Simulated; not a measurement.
# I2Sr4N2, PBE: a self-consistent calculation at fixed positions

Program: an electronic-structure code (development build), plane waves with its own PAW datasets. The cell is strained, with displaced atoms. It was generated, and needn't be a real material.

## Input

Lengths are in Å, energies in eV and positions fractional. Keys for the starting density, mixing and convergence are left out.

```yaml
crystal:
  lattice:
    - [6.022588, 3.406959, -0.063396]
    - [-2.039411, 3.462179, 0.054529]
    - [-2.136749, 1.218825, 8.058069]
  atoms:
    - { symbol: I, position: [0.997481, 0.97024, 0.012921] }
    - { symbol: I, position: [0.490354, 0.499943, 0.003457] }
    - { symbol: Sr, position: [0.122163, 0.589515, 0.839795] }
    - { symbol: Sr, position: [0.633282, 0.044837, 0.820773] }
    - { symbol: Sr, position: [0.371529, 0.932911, 0.170116] }
    - { symbol: Sr, position: [0.846683, 0.425888, 0.16437] }
    - { symbol: "N", position: [0.254017, 0.2363, 0.496849] }
    - { symbol: "N", position: [0.749611, 0.791716, 0.488586] }
kpoints:
  mp_grid: { grid: [3, 5, 3], shift: [0.0, 0.0, 0.0] }
magnetization:
  spin_polarized: false
scf:
  occupations: { method: fermi_dirac }
  lower_state_search: "off"
hamiltonian:
  pseudopotentials: { kind: paw }
  xc: pbe
basis:
  ecutwfc: 420
```

## Result

- Free energy: -29956.0103 eV per cell, -3744.5013 eV per atom (its zero depends on the PAW datasets)
- Energy extrapolated to zero smearing: -29955.8509 eV per cell
- Valence electrons: 84
- k-points at the start of the run: 23
- Spin: not polarised

Electrons near each atom are the smooth valence density's integral over a sphere (radii in Å: I 1.40, Sr 1.40, N 1.02). The spheres may overlap, only waves up to 11 Å⁻¹ are summed, and the values aren't ionic charges.

| Atom | Electrons |
|---|---|
| I 1 | 15.71 |
| I 2 | 15.74 |
| Sr 3 | 8.45 |
| Sr 4 | 8.36 |
| Sr 5 | 8.47 |
| Sr 6 | 8.51 |
| N 7 | 4.19 |
| N 8 | 4.20 |

Long-wave Fourier components of the smooth valence density, as its integral over the cell times exp(-iG·r), in electrons:

| h k l | d, Å | Re | Im |
|---|---|---|---|
| 0 0 1 | 8.017 | 38.4 | -1.97 |
| 1 0 0 | 6.830 | -0.68 | 0.55 |
| 1 0 -1 | 5.664 | 0.38 | -0.53 |
| 1 0 1 | 4.833 | 0.67 | -0.38 |
| 0 0 2 | 4.009 | 20.5 | -2.06 |
| 0 1 1 | 3.921 | -3.03 | 3.13 |
| 0 1 0 | 3.872 | 1.96 | 3.45 |
| 1 0 -2 | 3.726 | 0.47 | -1.41 |
| 1 -1 -1 | 3.479 | 12.9 | -0.69 |
| 2 0 0 | 3.415 | 12.3 | 1.59 |
| 1 1 0 | 3.406 | 8.54 | 3.31 |
| 2 0 -1 | 3.340 | 10.0 | 0.90 |
| 1 -1 0 | 3.332 | 9.95 | -1.33 |
| 1 1 1 | 3.327 | 8.94 | 0.13 |

This state isn't known to be the ground state.
